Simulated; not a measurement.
# Ba2H2Cl2, PBE: a self-consistent calculation at fixed positions

Program: an electronic-structure code (development build), plane waves with its own PAW datasets. The cell is strained, with displaced atoms. It was generated, and needn't be a real material.

## Input

Lengths are in Å, energies in eV and positions fractional. Keys for the starting density, mixing and convergence are left out.

```yaml
crystal:
  lattice:
    - [4.325972, 0.124313, -0.058364]
    - [0.124313, 4.552877, -0.152553]
    - [-0.095358, -0.249248, 6.961128]
  atoms:
    - { symbol: Ba, position: [0.02635, 0.484492, 0.223615] }
    - { symbol: Ba, position: [0.590422, 0.010702, 0.776876] }
    - { symbol: H, position: [0.979015, 0.056681, 0.029148] }
    - { symbol: H, position: [0.57123, 0.542269, 0.981288] }
    - { symbol: Cl, position: [0.981443, 0.428477, 0.617951] }
    - { symbol: Cl, position: [0.552615, 0.022252, 0.35504] }
kpoints:
  mp_grid: { grid: [4, 4, 3], shift: [0.5, 0.0, 0.0] }
magnetization:
  spin_polarized: false
scf:
  occupations: { method: fermi_dirac }
  lower_state_search: "off"
hamiltonian:
  pseudopotentials: { kind: paw }
  xc: pbe
basis:
  ecutwfc: 420
```

## Result

- Free energy: -14098.3615 eV per cell, -2349.7269 eV per atom (its zero depends on the PAW datasets)
- Energy extrapolated to zero smearing: -14098.3615 eV per cell
- Valence electrons: 36
- k-points at the start of the run: 24
- Spin: not polarised

Electrons near each atom are the smooth valence density's integral over a sphere (radii in Å: Ba 1.40, H 0.66, Cl 1.28). The spheres may overlap, only waves up to 11 Å⁻¹ are summed, and the values aren't ionic charges.

| Atom | Electrons |
|---|---|
| Ba 1 | 7.40 |
| Ba 2 | 7.38 |
| H 3 | 0.67 |
| H 4 | 0.64 |
| Cl 5 | 6.29 |
| Cl 6 | 6.26 |

Long-wave Fourier components of the smooth valence density, as its integral over the cell times exp(-iG·r), in electrons:

| h k l | d, Å | Re | Im |
|---|---|---|---|
| 0 0 1 | 6.947 | -3.70 | -0.82 |
| 0 1 0 | 4.539 | 0.45 | -4.11 |
| 1 0 0 | 4.320 | 1.14 | 4.95 |
| 0 1 -1 | 3.924 | -0.42 | -1.33 |
| 1 0 -1 | 3.709 | 2.04 | 1.99 |
| 0 1 1 | 3.687 | 0.87 | 4.37 |
| 1 0 1 | 3.629 | -2.97 | -2.82 |
| 0 0 2 | 3.474 | -7.09 | -0.19 |
| 1 1 0 | 3.218 | -12.3 | 1.47 |
| 1 -1 0 | 3.047 | -12.0 | 4.76 |
| 1 1 -1 | 2.997 | 3.82 | -1.01 |
| 0 1 -2 | 2.854 | 0.06 | -7.32 |
| 1 1 1 | 2.849 | 5.19 | 0.98 |
| 1 -1 1 | 2.821 | 3.97 | 0.11 |

This state isn't known to be the ground state.
